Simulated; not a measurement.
# Sb2Br6, a composed functional: a self-consistent calculation at fixed positions

Program: an electronic-structure code (development build), plane waves with its own PAW datasets. The cell is a known structure type with other elements put in, at an estimated volume. It was generated, and needn't be a real material.

## Input

Lengths are in Å, energies in eV and positions fractional. Keys for the starting density, mixing and convergence are left out.

```yaml
crystal:
  lattice:
    - [3.436626, 5.940947, 0.0]
    - [3.436626, -5.940947, 0.0]
    - [2.2515, 0.0, -6.354163]
  atoms:
    - { symbol: Sb, position: [0.16643, 0.83357, 0.5] }
    - { symbol: Sb, position: [0.83357, 0.16643, 0.5] }
    - { symbol: Br, position: [0.57835, 0.93139, 0.2605] }
    - { symbol: Br, position: [0.06861, 0.42165, 0.7395] }
    - { symbol: Br, position: [0.42165, 0.06861, 0.7395] }
    - { symbol: Br, position: [0.93139, 0.57835, 0.2605] }
    - { symbol: Br, position: [0.77688, 0.77688, 0.74341] }
    - { symbol: Br, position: [0.22312, 0.22312, 0.25659] }
kpoints:
  mp_grid: { grid: [3, 3, 3], shift: [0.0, 0.0, 0.0] }
magnetization:
  spin_polarized: false
scf:
  occupations: { method: gaussian, width: 0.0169 }
  lower_state_search: "off"
hamiltonian:
  pseudopotentials: { kind: paw }
  xc: { exchange: b88, correlation: pbe }
basis:
  ecutwfc: 420
```

## Result

- Free energy: -29783.6445 eV per cell, -3722.9556 eV per atom (its zero depends on the PAW datasets)
- Energy extrapolated to zero smearing: -29783.6445 eV per cell
- Valence electrons: 72
- k-points at the start of the run: 10
- Spin: not polarised

Electrons near each atom are the smooth valence density's integral over a sphere (radii in Å: Sb 1.40, Br 1.40). The spheres may overlap, only waves up to 11 Å⁻¹ are summed, and the values aren't ionic charges.

| Atom | Electrons |
|---|---|
| Sb 1 | 12.98 |
| Sb 2 | 12.98 |
| Br 3 | 6.12 |
| Br 4 | 6.12 |
| Br 5 | 6.12 |
| Br 6 | 6.12 |
| Br 7 | 6.11 |
| Br 8 | 6.11 |

Long-wave Fourier components of the smooth valence density, as the integral over the cell of the density times exp(-iG·r), in electrons:

| h k l | d, Å | Re | Im |
|---|---|---|---|
| 0 0 1 | 6.354 | -27.6 | 0.00 |
| 1 -1 0 | 5.941 | -14.8 | 0.00 |
| 0 1 0 | 5.688 | 14.5 | 0.00 |
| 1 0 0 | 5.688 | 14.5 | 0.00 |
| 0 1 1 | 5.035 | -12.9 | 0.00 |
| 1 0 1 | 5.035 | -12.9 | 0.00 |
| 1 -1 1 | 4.340 | 11.3 | 0.00 |
| 1 -1 -1 | 4.340 | 11.3 | 0.00 |
| 0 1 -1 | 3.729 | -9.50 | 0.00 |
| 1 0 -1 | 3.729 | -9.50 | 0.00 |
| 1 -2 0 | 3.379 | -18.4 | 0.00 |
| 2 -1 0 | 3.379 | -18.4 | 0.00 |
| 1 1 1 | 3.378 | -19.4 | 0.00 |
| 1 1 0 | 3.239 | -0.47 | 0.00 |

This state isn't known to be the ground state.
